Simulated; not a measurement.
# K2Sc2S3Se, a composed functional: a self-consistent calculation at fixed positions

Program: an electronic-structure code (development build), plane waves with its own PAW datasets. The cell is a crystal's, with a point defect. It was generated, and needn't be a real material.

## Input

Lengths are in Å, energies in eV and positions fractional. Keys for the starting density, mixing and convergence are left out.

```yaml
crystal:
  lattice:
    - [5.572638, 3.287278, 0.042085]
    - [-1.867716, 3.304893, 0.032277]
    - [1.866863, 1.171951, 7.241552]
  atoms:
    - { symbol: K, position: [0.003033, 0.990353, 0.004673] }
    - { symbol: K, position: [0.506435, 0.512863, 0.992661] }
    - { symbol: Sc, position: [0.005084, 0.517744, 0.512882] }
    - { symbol: Sc, position: [0.476432, 6.0e-05, 0.491951] }
    - { symbol: S, position: [0.244155, 0.51395, 0.701682] }
    - { symbol: Se, position: [0.781303, 0.99873, 0.676746] }
    - { symbol: S, position: [0.255267, 0.993749, 0.314837] }
    - { symbol: S, position: [0.697337, 0.484742, 0.311254] }
kpoints:
  mp_grid: { grid: [3, 5, 3], shift: [0.0, 0.5, 0.0] }
magnetization:
  spin_polarized: false
scf:
  occupations: { method: fermi_dirac, width: 0.0577 }
  lower_state_search: "off"
hamiltonian:
  pseudopotentials: { kind: paw }
  xc: { exchange: r2scan, correlation: pbesol }
basis:
  ecutwfc: 500
```

## Result

- Free energy: -15605.1033 eV per cell, -1950.6379 eV per atom (its zero depends on the PAW datasets)
- Energy extrapolated to zero smearing: -15605.1033 eV per cell
- Valence electrons: 74
- k-points at the start of the run: 23
- Spin: not polarised

Electrons near each atom are the smooth valence density's integral over a sphere (radii in Å: K 1.40, Sc 1.40, S 1.32, Se 1.40). The spheres may overlap, only waves up to 11 Å⁻¹ are summed, and the values aren't ionic charges.

| Atom | Electrons |
|---|---|
| K 1 | 7.89 |
| K 2 | 7.89 |
| Sc 3 | 9.69 |
| Sc 4 | 9.75 |
| S 5 | 5.53 |
| Se 6 | 15.37 |
| S 7 | 5.58 |
| S 8 | 5.48 |

Long-wave Fourier components of the smooth valence density, as its integral over the cell times exp(-iG·r), in electrons:

| h k l | d, Å | Re | Im |
|---|---|---|---|
| 0 0 1 | 7.226 | -16.0 | 9.05 |
| 1 0 0 | 6.177 | 1.30 | 7.48 |
| 1 0 1 | 5.586 | -8.78 | 2.18 |
| 1 0 -1 | 4.129 | 7.08 | -7.10 |
| 0 1 0 | 3.795 | 8.88 | 1.91 |
| 1 0 2 | 3.623 | 7.24 | -11.2 |
| 0 0 2 | 3.613 | 10.4 | -6.95 |
| 0 1 1 | 3.383 | -5.04 | 6.11 |
| 0 1 -1 | 3.337 | -3.79 | -6.18 |
| 1 1 0 | 3.252 | 1.25 | 8.08 |
| 1 -1 0 | 3.215 | 0.06 | 6.54 |
| 2 0 1 | 3.205 | 0.47 | -10.5 |
| 1 1 1 | 3.176 | 3.79 | -3.28 |
| 1 -1 1 | 3.104 | 4.25 | -1.11 |

This state isn't known to be the ground state.
